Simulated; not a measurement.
# Ge4Ni2Tb2, RPBE: a self-consistent calculation at fixed positions

Program: an electronic-structure code (development build), plane waves with its own PAW datasets. The cell is a slab in vacuum. It was generated, and needn't be a real material.

## Input

Lengths are in Å, energies in eV and positions fractional. Keys for the starting density, mixing and convergence are left out.

```yaml
crystal:
  lattice:
    - [8.959762, 0.0, 0.0]
    - [-0.893177, -3.930108, 0.0]
    - [0.0, 0.0, 14.12544]
  atoms:
    - { symbol: Ge, position: [0.12176, 0.553882, 0.033756] }
    - { symbol: Ge, position: [0.072686, 0.531683, 0.209463] }
    - { symbol: Ge, position: [0.650872, 0.338807, 0.188721] }
    - { symbol: Ge, position: [0.545851, 0.778057, 0.060404] }
    - { symbol: Ni, position: [0.54394, 0.759213, 0.224632] }
    - { symbol: Ni, position: [0.654087, 0.316355, 0.031704] }
    - { symbol: Tb, position: [0.896314, 0.923266, 0.113775] }
    - { symbol: Tb, position: [0.321316, 0.167139, 0.137724] }
kpoints:
  mp_grid: { grid: [2, 5, 1], shift: [0.0, 0.5, 0.0] }
magnetization:
  spin_polarized: false
scf:
  occupations: { method: gaussian, width: 0.2112 }
  lower_state_search: "off"
hamiltonian:
  pseudopotentials: { kind: paw }
  xc: rpbe
basis:
  ecutwfc: 420
```

## Result

- Free energy: -48790.7929 eV per cell, -6098.8491 eV per atom (its zero depends on the PAW datasets)
- Energy extrapolated to zero smearing: -48790.1334 eV per cell
- Valence electrons: 130
- k-points at the start of the run: 6
- Spin: not polarised

Electrons near each atom are the smooth valence density's integral over a sphere (radii in Å: Ge 1.40, Ni 1.38, Tb 1.40). The spheres may overlap, only waves up to 11 Å⁻¹ are summed, and the values aren't ionic charges.

| Atom | Electrons |
|---|---|
| Ge 1 | 12.82 |
| Ge 2 | 12.88 |
| Ge 3 | 13.28 |
| Ge 4 | 13.22 |
| Ni 5 | 17.71 |
| Ni 6 | 17.79 |
| Tb 7 | 16.89 |
| Tb 8 | 16.88 |

Long-wave Fourier components of the smooth valence density, as the integral over the cell of the density times exp(-iG·r), in electrons:

| h k l | d, Å | Re | Im |
|---|---|---|---|
| 0 0 1 | 14.125 | 80.8 | -81.1 |
| 1 0 0 | 8.737 | -19.0 | 13.2 |
| 1 0 1 | 7.431 | -2.78 | 22.6 |
| 1 0 -1 | 7.431 | -15.1 | -3.73 |
| 0 0 2 | 7.063 | -0.20 | -75.1 |
| 1 0 2 | 5.493 | 9.57 | 11.1 |
| 1 0 -2 | 5.493 | -1.00 | -2.84 |
| 0 0 3 | 4.708 | -20.0 | -20.0 |
| 2 0 0 | 4.369 | 16.0 | -35.3 |
| 2 0 1 | 4.173 | -13.2 | -35.5 |
| 2 0 -1 | 4.173 | 20.2 | -6.39 |
| 1 0 3 | 4.145 | 2.02 | 0.06 |
| 1 0 -3 | 4.145 | -2.39 | 9.79 |
| 0 1 0 | 3.930 | -11.4 | 3.06 |

This state isn't known to be the ground state. Spin polarisation was switched off, and a magnetic state may lie much lower.
